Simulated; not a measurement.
# Mn2Sn2O5Br, a composed functional: a self-consistent calculation at fixed positions

Program: an electronic-structure code (development build), plane waves with its own PAW datasets. The cell is a crystal's, with a point defect. It was generated, and needn't be a real material.

## Input

Lengths are in Å, energies in eV and positions fractional. Keys for the starting density, mixing and convergence are left out.

```yaml
crystal:
  lattice:
    - [-0.017302, -3.244096, 4.714341]
    - [2.68768, -1.816973, -4.71488]
    - [3.448348, 1.821106, 4.695244]
  atoms:
    - { symbol: Mn, position: [0.64012, 0.360304, 0.08219] }
    - { symbol: Mn, position: [0.36842, 0.641277, 0.918954] }
    - { symbol: Sn, position: [0.850166, 0.153212, 0.44843] }
    - { symbol: Sn, position: [0.161389, 0.85325, 0.543873] }
    - { symbol: O, position: [0.040142, 0.55179, 0.747036] }
    - { symbol: O, position: [0.449967, 0.230894, 0.733565] }
    - { symbol: Br, position: [0.765978, 0.958951, 0.747664] }
    - { symbol: O, position: [0.968233, 0.42894, 0.24671] }
    - { symbol: O, position: [0.553329, 0.775869, 0.252038] }
    - { symbol: O, position: [0.226125, 0.041268, 0.256242] }
kpoints:
  mp_grid: { grid: [4, 4, 4], shift: [0.0, 0.0, 0.5] }
magnetization:
  spin_polarized: false
scf:
  occupations: { method: fermi_dirac }
  lower_state_search: "off"
hamiltonian:
  pseudopotentials: { kind: paw }
  xc: { exchange: slater, correlation: lyp }
basis:
  ecutwfc: 420
```

## Result

- Free energy: -24653.0578 eV per cell, -2465.3058 eV per atom (its zero depends on the PAW datasets)
- Energy extrapolated to zero smearing: -24652.7859 eV per cell
- Valence electrons: 95
- k-points at the start of the run: 32
- Spin: not polarised

Electrons near each atom are the smooth valence density's integral over a sphere (radii in Å: Mn 1.40, Sn 1.40, O 0.95, Br 1.40). The spheres may overlap, only waves up to 11 Å⁻¹ are summed, and the values aren't ionic charges.

| Atom | Electrons |
|---|---|
| Mn 1 | 14.01 |
| Mn 2 | 14.21 |
| Sn 3 | 12.52 |
| Sn 4 | 12.50 |
| O 5 | 5.48 |
| O 6 | 5.51 |
| Br 7 | 6.70 |
| O 8 | 5.50 |
| O 9 | 5.50 |
| O 10 | 5.49 |

Long-wave Fourier components of the smooth valence density, as its integral over the cell times exp(-iG·r), in electrons:

| h k l | d, Å | Re | Im |
|---|---|---|---|
| 0 0 1 | 5.158 | 0.37 | -1.02 |
| 1 0 0 | 4.725 | -3.06 | -0.75 |
| 0 1 0 | 4.725 | -2.05 | -0.96 |
| 1 -1 1 | 4.709 | -0.27 | 0.63 |
| 1 -1 0 | 4.189 | -15.6 | 0.36 |
| 0 1 -1 | 4.166 | -14.9 | 2.08 |
| 1 0 1 | 4.165 | -13.9 | 0.10 |
| 1 0 -1 | 3.056 | -29.5 | 2.03 |
| 0 1 1 | 3.055 | -29.2 | -1.45 |
| 1 -1 2 | 3.038 | -28.7 | 0.92 |
| 1 -2 1 | 2.861 | 24.7 | -0.59 |
| 2 -1 1 | 2.861 | 24.5 | -0.42 |
| 1 1 0 | 2.861 | 23.8 | -3.40 |
| 1 -1 -1 | 2.635 | 3.48 | 1.21 |

This state isn't known to be the ground state.
